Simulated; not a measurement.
# CRh2Hg2Eu, a composed functional: a self-consistent calculation at fixed positions

Program: an electronic-structure code (development build), plane waves with its own PAW datasets. The cell is a known structure type with other elements put in, at an estimated volume. It was generated, and needn't be a real material.

## Input

Lengths are in Å, energies in eV and positions fractional. Keys for the starting density, mixing and convergence are left out.

```yaml
crystal:
  lattice:
    - [0.0, 4.459324, 0.0]
    - [4.459324, 0.0, 0.0]
    - [2.229662, 2.229662, -5.903992]
  atoms:
    - { symbol: C, position: [0.0, 0.0, 0.0] }
    - { symbol: Rh, position: [0.75, 0.25, 0.5], spin: 1.0 }
    - { symbol: Rh, position: [0.25, 0.75, 0.5], spin: 1.0 }
    - { symbol: Hg, position: [0.14772, 0.14772, 0.70456] }
    - { symbol: Hg, position: [0.85228, 0.85228, 0.29544] }
    - { symbol: Eu, position: [0.5, 0.5, 0.0], spin: 7.0 }
kpoints:
  mp_grid: { grid: [4, 4, 3], shift: [0, 0, 0] }
magnetization:
  spin_polarized: true
scf:
  occupations: { method: fermi_dirac, width: 0.024 }
hamiltonian:
  pseudopotentials: { kind: paw }
  xc:
    exchange: pbe
    correlation: pbe
    exx: { coeff: 0.194, omega: 0.143 }
basis:
  ecutwfc: 420
```

## Result

- Free energy: -49451.9887 eV per cell, -8241.9981 eV per atom (its zero depends on the PAW datasets)
- Energy extrapolated to zero smearing: -49451.9873 eV per cell
- Valence electrons: 95
- k-points at the start of the run: 17
- Spin: collinear
- Total spin moment of the cell: about 5.2 μB

Electrons near each atom are the smooth valence density's integral over a sphere (radii in Å: C 1.06, Rh 1.40, Hg 1.40, Eu 1.40). The spheres may overlap, only waves up to 11 Å⁻¹ are summed, and the values aren't ionic charges. The spin moments are the program's own, from other spheres that don't overlap.

| Atom | Electrons | Spin moment, μB |
|---|---|---|
| C 1 | 4.44 | -0.30 |
| Rh 2 | 16.40 | -0.60 |
| Rh 3 | 16.40 | -0.60 |
| Hg 4 | 19.44 | -0.08 |
| Hg 5 | 19.44 | -0.08 |
| Eu 6 | 14.73 | 6.90 |

Long-wave Fourier components of the smooth valence density, as its integral over the cell times exp(-iG·r), in electrons:

| h k l | d, Å | Re | Im |
|---|---|---|---|
| 0 0 1 | 5.904 | -22.2 | 0.00 |
| 0 1 0 | 4.172 | 9.24 | 0.00 |
| 0 1 1 | 4.172 | 9.25 | 0.00 |
| 1 0 0 | 4.172 | 9.24 | 0.00 |
| 1 0 1 | 4.172 | 9.25 | 0.00 |
| 1 1 1 | 3.153 | 16.1 | 0.00 |
| 1 -1 0 | 3.153 | 16.1 | 0.00 |
| 0 0 2 | 2.952 | 12.4 | 0.00 |
| 0 1 2 | 2.951 | -30.2 | 0.00 |
| 0 1 -1 | 2.951 | -30.2 | 0.00 |
| 1 0 2 | 2.951 | -30.2 | 0.00 |
| 1 0 -1 | 2.951 | -30.2 | 0.00 |
| 1 1 0 | 2.781 | 24.9 | 0.00 |
| 1 1 2 | 2.781 | 24.9 | 0.00 |

This state isn't known to be the ground state.
